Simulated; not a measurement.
# Ni8Be2B2, PBE: a self-consistent calculation at fixed positions

Program: an electronic-structure code (development build), plane waves with its own PAW datasets. The cell is disordered. It was generated, and needn't be a real material.

## Input

Lengths are in Å, energies in eV and positions fractional. Keys for the starting density, mixing and convergence are left out.

```yaml
crystal:
  lattice:
    - [4.421371, -0.918903, -0.093083]
    - [0.448441, 5.058715, 0.015763]
    - [0.567607, 0.470968, 5.217595]
  atoms:
    - { symbol: Ni, position: [0.276729, 0.402101, 0.655279] }
    - { symbol: Ni, position: [0.994146, 0.769879, 0.011684] }
    - { symbol: Be, position: [0.487039, 0.958912, 0.208175] }
    - { symbol: Ni, position: [0.286489, 0.852431, 0.63559] }
    - { symbol: Ni, position: [0.46025, 0.63085, 0.981886] }
    - { symbol: Ni, position: [0.775993, 0.31171, 0.068842] }
    - { symbol: Ni, position: [0.649552, 0.192799, 0.496837] }
    - { symbol: Ni, position: [0.826463, 0.561698, 0.680499] }
    - { symbol: Ni, position: [0.055149, 0.051881, 0.315023] }
    - { symbol: B, position: [0.330909, 0.228786, 0.010403] }
    - { symbol: B, position: [0.107971, 0.509951, 0.313327] }
    - { symbol: Be, position: [0.672695, 0.648812, 0.323515] }
kpoints:
  mp_grid: { grid: [4, 4, 4], shift: [0.5, 0.5, 0.5] }
magnetization:
  spin_polarized: false
scf:
  occupations: { method: fermi_dirac }
  lower_state_search: "off"
hamiltonian:
  pseudopotentials: { kind: paw }
  xc: pbe
basis:
  ecutwfc: 420
```

## Result

- Free energy: -47211.4168 eV per cell, -3934.2847 eV per atom (its zero depends on the PAW datasets)
- Energy extrapolated to zero smearing: -47211.2406 eV per cell
- Valence electrons: 154
- k-points at the start of the run: 32
- Spin: not polarised

Electrons near each atom are the smooth valence density's integral over a sphere (radii in Å: Ni 1.38, Be 1.31, B 1.15). The spheres may overlap, only waves up to 11 Å⁻¹ are summed, and the values aren't ionic charges.

| Atom | Electrons |
|---|---|
| Ni 1 | 18.26 |
| Ni 2 | 18.24 |
| Be 3 | 2.85 |
| Ni 4 | 18.06 |
| Ni 5 | 18.44 |
| Ni 6 | 18.28 |
| Ni 7 | 18.08 |
| Ni 8 | 18.25 |
| Ni 9 | 18.25 |
| B 10 | 2.87 |
| B 11 | 2.74 |
| Be 12 | 2.69 |

Long-wave Fourier components of the smooth valence density, as its integral over the cell times exp(-iG·r), in electrons:

| h k l | d, Å | Re | Im |
|---|---|---|---|
| 0 0 1 | 5.226 | -1.12 | 14.2 |
| 0 1 0 | 5.013 | -13.9 | 1.63 |
| 1 0 0 | 4.472 | 8.39 | 0.54 |
| 0 1 1 | 3.835 | -32.9 | -5.27 |
| 1 -1 0 | 3.564 | -8.82 | -19.2 |
| 1 0 1 | 3.540 | 17.7 | -3.61 |
| 0 1 -1 | 3.433 | 0.62 | 46.7 |
| 1 0 -1 | 3.271 | -7.18 | 24.5 |
| 1 1 0 | 3.149 | 32.2 | -4.42 |
| 1 -1 -1 | 2.965 | 3.67 | 10.0 |
| 1 -1 1 | 2.924 | 13.6 | -5.20 |
| 1 1 1 | 2.860 | 9.37 | -23.3 |
| 0 0 2 | 2.613 | 22.2 | -32.3 |
| 1 1 -1 | 2.559 | 14.2 | 14.3 |

This state isn't known to be the ground state.
